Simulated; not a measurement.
# MnZrF6, revPBE with spin-orbit coupling: a self-consistent calculation at fixed positions

Program: an electronic-structure code (development build), plane waves with its own PAW datasets. The cell is a known structure type with other elements put in, at an estimated volume. It was generated, and needn't be a real material.

## Input

Lengths are in Å, energies in eV and positions fractional. Keys for the starting density, mixing and convergence are left out.

```yaml
crystal:
  lattice:
    - [0.0, 3.99254249, 3.99254249]
    - [3.99254249, 0.0, 3.99254249]
    - [3.99254249, 3.99254249, 0.0]
  atoms:
    - { symbol: Mn, position: [0.0, 0.0, 0.0], spin: 4.5, spin_axis: [0.39767, -0.89, -0.22307] }
    - { symbol: Zr, position: [0.5, 0.5, 0.5] }
    - { symbol: F, position: [0.748, 0.252, 0.252] }
    - { symbol: F, position: [0.252, 0.748, 0.252] }
    - { symbol: F, position: [0.252, 0.748, 0.748] }
    - { symbol: F, position: [0.748, 0.252, 0.748] }
    - { symbol: F, position: [0.252, 0.252, 0.748] }
    - { symbol: F, position: [0.748, 0.748, 0.252] }
kpoints:
  mp_grid: { grid: [4, 4, 4], shift: [0.0, 0.0, 0.0] }
magnetization:
  noncollinear: true
  spin_orbit: true
scf:
  occupations: { method: gaussian, width: 0.0106 }
hamiltonian:
  pseudopotentials: { kind: paw_fr }
  xc: revpbe
basis:
  ecutwfc: 420
```

## Result

- Free energy: -12960.0439 eV per cell, -1620.0055 eV per atom (its zero depends on the PAW datasets)
- Energy extrapolated to zero smearing: -12960.0439 eV per cell
- Valence electrons: 69
- k-points at the start of the run: 36
- Spin: spinor wavefunctions
- Total spin moment of the cell: about (2.0, -4.5, -1.1) μB

Electrons near each atom are the smooth valence density's integral over a sphere (radii in Å: Mn 1.40, Zr 1.40, F 0.96). The spheres may overlap, only waves up to 11 Å⁻¹ are summed, and the values aren't ionic charges. The spin moments are the program's own, under a smooth weight round each atom that overlaps its neighbours', so an atom can show some of a neighbour's spin and they needn't add up to the total.

| Atom | Electrons | Spin moment (x, y, z), μB |
|---|---|---|
| Mn 1 | 14.58 | 1.70, -3.80, -0.95 |
| Zr 2 | 10.72 | 0.02, -0.05, -0.01 |
| F 3 | 6.79 | 0.08, -0.19, -0.05 |
| F 4 | 6.79 | 0.08, -0.19, -0.05 |
| F 5 | 6.79 | 0.08, -0.19, -0.05 |
| F 6 | 6.79 | 0.08, -0.19, -0.05 |
| F 7 | 6.79 | 0.08, -0.19, -0.05 |
| F 8 | 6.79 | 0.08, -0.19, -0.05 |

Long-wave Fourier components of the smooth valence density, as its integral over the cell times exp(-iG·r), in electrons:

| h k l | d, Å | Re | Im |
|---|---|---|---|
| 0 0 1 | 4.610 | 3.63 | 0.00 |
| 0 1 0 | 4.610 | 3.63 | 0.00 |
| 1 0 0 | 4.610 | 3.63 | 0.00 |
| 1 1 1 | 4.610 | 3.63 | 0.00 |
| 0 1 1 | 3.993 | 31.6 | 0.00 |
| 1 0 1 | 3.993 | 31.6 | 0.00 |
| 1 1 0 | 3.993 | 31.6 | 0.00 |
| 1 2 1 | 2.823 | 4.77 | 0.00 |
| 2 1 1 | 2.823 | 4.77 | 0.00 |
| 0 1 -1 | 2.823 | 4.77 | 0.00 |
| 1 0 -1 | 2.823 | 4.77 | 0.00 |
| 1 1 2 | 2.823 | 4.77 | 0.00 |
| 1 -1 0 | 2.823 | 4.77 | 0.00 |
| 0 1 2 | 2.408 | 4.67 | 0.00 |

This state isn't known to be the ground state.
